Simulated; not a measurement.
# Ca4Ge4Pb2, r2SCAN: a self-consistent calculation at fixed positions

Program: an electronic-structure code (development build), plane waves with its own PAW datasets. The cell is a known structure type with other elements put in, then strained and with its atoms displaced. It was generated, and needn't be a real material.

## Input

Lengths are in Å, energies in eV and positions fractional. Keys for the starting density, mixing and convergence are left out.

```yaml
crystal:
  lattice:
    - [8.010246, -0.08663, 0.222799]
    - [-0.08663, 7.765172, 0.258989]
    - [0.106033, 0.123257, 3.744503]
  atoms:
    - { symbol: Ca, position: [0.170735, 0.692212, 0.483479] }
    - { symbol: Ca, position: [0.317318, 0.166254, 0.512511] }
    - { symbol: Ca, position: [0.827537, 0.317731, 0.508526] }
    - { symbol: Ca, position: [0.683932, 0.828003, 0.488092] }
    - { symbol: Ge, position: [0.634625, 0.129305, 0.998806] }
    - { symbol: Ge, position: [0.87373, 0.624682, 0.002893] }
    - { symbol: Ge, position: [0.392848, 0.874302, 0.968685] }
    - { symbol: Ge, position: [0.146323, 0.378956, 0.976465] }
    - { symbol: Pb, position: [0.998718, 0.005396, 0.024254] }
    - { symbol: Pb, position: [0.485547, 0.501808, 0.999099] }
kpoints:
  mp_grid: { grid: [3, 3, 5], shift: [0.5, 0.5, 0.0] }
magnetization:
  spin_polarized: false
scf:
  occupations: { method: fermi_dirac, width: 0.0696 }
  lower_state_search: "off"
hamiltonian:
  pseudopotentials: { kind: paw }
  xc: r2scan
basis:
  ecutwfc: 500
```

## Result

- Free energy: -48344.1920 eV per cell, -4834.4192 eV per atom (its zero depends on the PAW datasets)
- Energy extrapolated to zero smearing: -48344.1645 eV per cell
- Valence electrons: 124
- k-points at the start of the run: 23
- Spin: not polarised

Electrons near each atom are the smooth valence density's integral over a sphere (radii in Å: Ca 1.40, Ge 1.40, Pb 1.40). The spheres may overlap, only waves up to 11 Å⁻¹ are summed, and the values aren't ionic charges.

| Atom | Electrons |
|---|---|
| Ca 1 | 8.53 |
| Ca 2 | 8.55 |
| Ca 3 | 8.56 |
| Ca 4 | 8.56 |
| Ge 5 | 12.99 |
| Ge 6 | 12.93 |
| Ge 7 | 13.00 |
| Ge 8 | 12.95 |
| Pb 9 | 12.11 |
| Pb 10 | 12.07 |

Long-wave Fourier components of the smooth valence density, as its integral over the cell times exp(-iG·r), in electrons:

| h k l | d, Å | Re | Im |
|---|---|---|---|
| 1 0 0 | 7.999 | -0.57 | -0.40 |
| 0 1 0 | 7.751 | 1.29 | 0.11 |
| 1 -1 0 | 5.636 | -6.97 | 2.61 |
| 1 1 0 | 5.499 | -8.09 | 1.97 |
| 2 0 0 | 3.999 | 0.18 | 2.06 |
| 0 2 0 | 3.875 | 2.07 | -0.50 |
| 0 0 1 | 3.734 | 34.7 | 1.97 |
| 2 -1 0 | 3.591 | 13.3 | -5.79 |
| 1 -2 0 | 3.522 | -13.5 | 0.97 |
| 2 1 0 | 3.519 | -10.1 | 2.56 |
| 1 0 1 | 3.460 | 0.36 | -2.49 |
| 0 1 1 | 3.456 | -0.33 | -1.19 |
| 1 2 0 | 3.454 | 12.1 | -3.69 |
| 1 0 -1 | 3.312 | -4.69 | 2.18 |

This state isn't known to be the ground state.
